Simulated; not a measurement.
# Sn2Ca4, PBE: a self-consistent calculation at fixed positions

Program: an electronic-structure code (development build), plane waves with its own PAW datasets. The cell is a known structure type with other elements put in, then strained and with its atoms displaced. It was generated, and needn't be a real material.

## Input

Lengths are in Å, energies in eV and positions fractional. Keys for the starting density, mixing and convergence are left out.

```yaml
crystal:
  lattice:
    - [2.763995, 4.843469, 0.120214]
    - [-2.790893, 4.858999, 0.074976]
    - [0.058907, 0.146744, 7.167736]
  atoms:
    - { symbol: Sn, position: [0.318838, 0.356174, 0.278363] }
    - { symbol: Sn, position: [0.660516, 0.663392, 0.777967] }
    - { symbol: Ca, position: [0.990825, 0.005627, 0.018923] }
    - { symbol: Ca, position: [0.99913, 0.005789, 0.525925] }
    - { symbol: Ca, position: [0.323667, 0.342777, 0.793465] }
    - { symbol: Ca, position: [0.663872, 0.669245, 0.305756] }
kpoints:
  mp_grid: { grid: [4, 4, 3], shift: [0.5, 0.5, 0.0] }
magnetization:
  spin_polarized: false
scf:
  occupations: { method: fermi_dirac }
  lower_state_search: "off"
hamiltonian:
  pseudopotentials: { kind: paw }
  xc: pbe
basis:
  ecutwfc: 420
```

## Result

- Free energy: -19319.5477 eV per cell, -3219.9246 eV per atom (its zero depends on the PAW datasets)
- Energy extrapolated to zero smearing: -19319.5295 eV per cell
- Valence electrons: 68
- k-points at the start of the run: 24
- Spin: not polarised

Electrons near each atom are the smooth valence density's integral over a sphere (radii in Å: Sn 1.40, Ca 1.40). The spheres may overlap, only waves up to 11 Å⁻¹ are summed, and the values aren't ionic charges.

| Atom | Electrons |
|---|---|
| Sn 1 | 12.24 |
| Sn 2 | 12.25 |
| Ca 3 | 8.36 |
| Ca 4 | 8.37 |
| Ca 5 | 8.42 |
| Ca 6 | 8.42 |

Long-wave Fourier components of the smooth valence density, as its integral over the cell times exp(-iG·r), in electrons:

| h k l | d, Å | Re | Im |
|---|---|---|---|
| 0 0 1 | 7.163 | -0.62 | 0.58 |
| 1 1 0 | 4.848 | -2.58 | -0.11 |
| 0 1 0 | 4.832 | -5.50 | 0.54 |
| 1 0 0 | 4.807 | -2.85 | -0.50 |
| 1 1 1 | 4.093 | 7.06 | 1.07 |
| 1 0 1 | 4.057 | -5.92 | -0.65 |
| 0 1 1 | 4.017 | -4.94 | 0.15 |
| 0 1 -1 | 3.995 | 5.64 | -1.45 |
| 1 1 -1 | 3.941 | -6.26 | 0.53 |
| 1 0 -1 | 3.929 | 6.22 | 0.30 |
| 0 0 2 | 3.581 | -15.8 | 10.4 |
| 1 1 2 | 2.938 | 22.2 | -9.13 |
| 1 0 2 | 2.921 | 21.5 | -7.32 |
| 0 1 2 | 2.885 | 22.2 | -9.95 |

This state isn't known to be the ground state.
